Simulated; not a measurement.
# Ir3Ga, PBE: a self-consistent calculation at fixed positions

Program: an electronic-structure code (development build), plane waves with its own PAW datasets. The cell is a known structure type with other elements put in, then strained and with its atoms displaced. It was generated, and needn't be a real material.

## Input

Lengths are in Å, energies in eV and positions fractional. Keys for the starting density, mixing and convergence are left out.

```yaml
crystal:
  lattice:
    - [3.951055, -0.013914, -0.057909]
    - [-0.013914, 3.913556, 0.027704]
    - [-0.057909, 0.027704, 3.944018]
  atoms:
    - { symbol: Ir, position: [0.008828, 0.502966, 0.484255] }
    - { symbol: Ir, position: [0.556193, 0.931749, 0.450373] }
    - { symbol: Ir, position: [0.471502, 0.488349, 0.038072] }
    - { symbol: Ga, position: [0.074784, 0.050997, 0.025352] }
kpoints:
  mp_grid: { grid: [5, 5, 5], shift: [0.5, 0.5, 0.5] }
magnetization:
  spin_polarized: false
scf:
  occupations: { method: fermi_dirac }
  lower_state_search: "off"
hamiltonian:
  pseudopotentials: { kind: paw }
  xc: pbe
basis:
  ecutwfc: 420
```

## Result

- Free energy: -39587.7066 eV per cell, -9896.9266 eV per atom (its zero depends on the PAW datasets)
- Energy extrapolated to zero smearing: -39587.6361 eV per cell
- Valence electrons: 64
- k-points at the start of the run: 63
- Spin: not polarised

Electrons near each atom are the smooth valence density's integral over a sphere (radii in Å: Ir 1.40, Ga 1.40). The spheres may overlap, only waves up to 11 Å⁻¹ are summed, and the values aren't ionic charges.

| Atom | Electrons |
|---|---|
| Ir 1 | 16.11 |
| Ir 2 | 16.20 |
| Ir 3 | 16.24 |
| Ga 4 | 12.50 |

Long-wave Fourier components of the smooth valence density, as its integral over the cell times exp(-iG·r), in electrons:

| h k l | d, Å | Re | Im |
|---|---|---|---|
| 1 0 0 | 3.950 | -2.18 | -3.31 |
| 0 0 1 | 3.942 | -1.81 | -9.56 |
| 0 1 0 | 3.913 | -3.59 | 1.17 |
| 1 0 -1 | 2.832 | -2.10 | -10.9 |
| 0 1 1 | 2.797 | 1.01 | -8.03 |
| 1 -1 0 | 2.789 | 2.04 | 6.54 |
| 1 1 0 | 2.771 | -3.32 | -3.91 |
| 0 1 -1 | 2.758 | -0.13 | -6.36 |
| 1 0 1 | 2.750 | -2.10 | -5.33 |
| 1 -1 -1 | 2.311 | 24.9 | -4.84 |
| 1 1 -1 | 2.278 | 26.1 | -4.03 |
| 1 1 1 | 2.256 | 24.6 | -3.24 |
| 1 -1 1 | 2.245 | 27.0 | -5.88 |
| 2 0 0 | 1.975 | 18.9 | -7.78 |

This state isn't known to be the ground state.
